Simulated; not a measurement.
# Se2CeRb, PBE: a self-consistent calculation at fixed positions

Program: an electronic-structure code (development build), plane waves with its own PAW datasets. The cell matches entry 4318770 of the Crystallography Open Database, at 1.024 times its volume per atom.

## Input

Lengths are in Å, energies in eV and positions fractional. Keys for the starting density, mixing and convergence are left out.

```yaml
crystal:
  lattice:
    - [2.211047, 3.829642, 0.0]
    - [-2.211047, 3.829642, 0.0]
    - [-2.211047, 1.276544, 7.947864]
  atoms:
    - { symbol: Se, position: [0.2345, 0.531, 0.7035] }
    - { symbol: Se, position: [0.7655, 0.469, 0.2965] }
    - { symbol: Ce, position: [0.5, 0.0, 0.5] }
    - { symbol: Rb, position: [0.0, 0.0, 0.0] }
kpoints:
  mp_grid: { grid: [5, 5, 3], shift: [0.0, 0.5, 0.0] }
magnetization:
  spin_polarized: false
scf:
  occupations: { method: fermi_dirac }
  lower_state_search: "off"
hamiltonian:
  pseudopotentials: { kind: paw }
  xc: pbe
basis:
  ecutwfc: 420
```

## Result

- Free energy: -20787.8227 eV per cell, -5196.9557 eV per atom (its zero depends on the PAW datasets)
- Energy extrapolated to zero smearing: -20787.6581 eV per cell
- Valence electrons: 53
- k-points at the start of the run: 24
- Spin: not polarised

Electrons near each atom are the smooth valence density's integral over a sphere (radii in Å: Se 1.40, Ce 1.40, Rb 1.40). The spheres may overlap, only waves up to 11 Å⁻¹ are summed, and the values aren't ionic charges.

| Atom | Electrons |
|---|---|
| Se 1 | 15.08 |
| Se 2 | 15.08 |
| Ce 3 | 9.27 |
| Rb 4 | 7.48 |

Long-wave Fourier components of the smooth valence density, as its integral over the cell times exp(-iG·r), in electrons:

| h k l | d, Å | Re | Im |
|---|---|---|---|
| 0 0 1 | 7.948 | -11.1 | 0.00 |
| 0 0 2 | 3.974 | -9.15 | 0.00 |
| 0 1 1 | 3.781 | 1.54 | 0.00 |
| 1 0 0 | 3.781 | 1.54 | 0.00 |
| 1 1 0 | 3.781 | 1.54 | 0.00 |
| 0 1 0 | 3.646 | -12.9 | 0.00 |
| 1 1 1 | 3.646 | -12.9 | 0.00 |
| 1 0 -1 | 3.646 | -12.9 | 0.00 |
| 0 1 2 | 3.222 | 30.9 | 0.00 |
| 1 0 1 | 3.222 | 30.9 | 0.00 |
| 1 1 -1 | 3.222 | 30.9 | 0.00 |
| 1 1 2 | 2.986 | 9.78 | 0.00 |
| 0 1 -1 | 2.986 | 9.78 | 0.00 |
| 1 0 -2 | 2.986 | 9.78 | 0.00 |

This state isn't known to be the ground state.
